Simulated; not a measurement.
# K4Dy4S8, PBEsol: a self-consistent calculation at fixed positions

Program: an electronic-structure code (development build), plane waves with its own PAW datasets. The cell is a slab in vacuum. It was generated, and needn't be a real material.

## Input

Lengths are in Å, energies in eV and positions fractional. Keys for the starting density, mixing and convergence are left out.

```yaml
crystal:
  lattice:
    - [3.919081, 0.0, 0.0]
    - [0.034504, -7.176826, 0.0]
    - [0.0, 0.0, 21.436094]
  atoms:
    - { symbol: K, position: [0.096844, 0.018495, 0.032838] }
    - { symbol: K, position: [0.566369, 0.171732, 0.193324] }
    - { symbol: K, position: [0.021174, 0.29872, 0.346793] }
    - { symbol: K, position: [0.507149, 0.432754, 0.49883] }
    - { symbol: Dy, position: [0.640543, 0.538672, 0.034768] }
    - { symbol: Dy, position: [0.069005, 0.664677, 0.188342] }
    - { symbol: Dy, position: [0.551186, 0.796399, 0.347622] }
    - { symbol: Dy, position: [0.002636, 0.928221, 0.498116] }
    - { symbol: S, position: [0.578997, 0.805431, 0.118778] }
    - { symbol: S, position: [0.056891, 0.94345, 0.275457] }
    - { symbol: S, position: [0.521996, 0.078047, 0.428393] }
    - { symbol: S, position: [0.974074, 0.209308, 0.582823] }
    - { symbol: S, position: [0.092806, 0.386016, 0.104728] }
    - { symbol: S, position: [0.574388, 0.516374, 0.264201] }
    - { symbol: S, position: [0.014703, 0.659418, 0.41753] }
    - { symbol: S, position: [0.485885, 0.789235, 0.570036] }
kpoints:
  mp_grid: { grid: [5, 3, 1], shift: [0.0, 0.5, 0.0] }
magnetization:
  spin_polarized: false
scf:
  occupations: { method: fermi_dirac }
  lower_state_search: "off"
hamiltonian:
  pseudopotentials: { kind: paw }
  xc: pbesol
basis:
  ecutwfc: 420
```

## Result

- Free energy: -55136.5156 eV per cell, -3446.0322 eV per atom (its zero depends on the PAW datasets)
- Energy extrapolated to zero smearing: -55134.9949 eV per cell
- Valence electrons: 164
- k-points at the start of the run: 8
- Spin: not polarised

Electrons near each atom are the smooth valence density's integral over a sphere (radii in Å: K 1.40, Dy 1.40, S 1.32). The spheres may overlap, only waves up to 11 Å⁻¹ are summed, and the values aren't ionic charges.

| Atom | Electrons |
|---|---|
| K 1 | 7.86 |
| K 2 | 7.91 |
| K 3 | 7.92 |
| K 4 | 7.91 |
| Dy 5 | 17.98 |
| Dy 6 | 17.96 |
| Dy 7 | 17.99 |
| Dy 8 | 17.98 |
| S 9 | 5.43 |
| S 10 | 5.38 |
| S 11 | 5.39 |
| S 12 | 4.99 |
| S 13 | 5.40 |
| S 14 | 5.38 |
| S 15 | 5.44 |
| S 16 | 5.13 |

Long-wave Fourier components of the smooth valence density, as the integral over the cell of the density times exp(-iG·r), in electrons:

| h k l | d, Å | Re | Im |
|---|---|---|---|
| 0 0 1 | 21.436 | -20.1 | -75.8 |
| 0 0 2 | 10.718 | 26.6 | -12.4 |
| 0 1 0 | 7.177 | -1.41 | 32.3 |
| 0 0 3 | 7.145 | -7.77 | -11.7 |
| 0 1 1 | 6.806 | -6.77 | 2.24 |
| 0 1 -1 | 6.806 | -49.9 | -11.6 |
| 0 1 2 | 5.963 | 2.56 | 9.96 |
| 0 1 -2 | 5.963 | 8.30 | -15.1 |
| 0 0 4 | 5.359 | 15.3 | -16.3 |
| 0 1 3 | 5.064 | -5.42 | 3.09 |
| 0 1 -3 | 5.064 | -10.7 | -6.94 |
| 0 1 4 | 4.294 | 0.51 | -0.24 |
| 0 1 -4 | 4.294 | 1.77 | -2.43 |
| 0 0 5 | 4.287 | 6.89 | 4.25 |

This state isn't known to be the ground state. Spin polarisation was switched off, and a magnetic state may lie much lower.
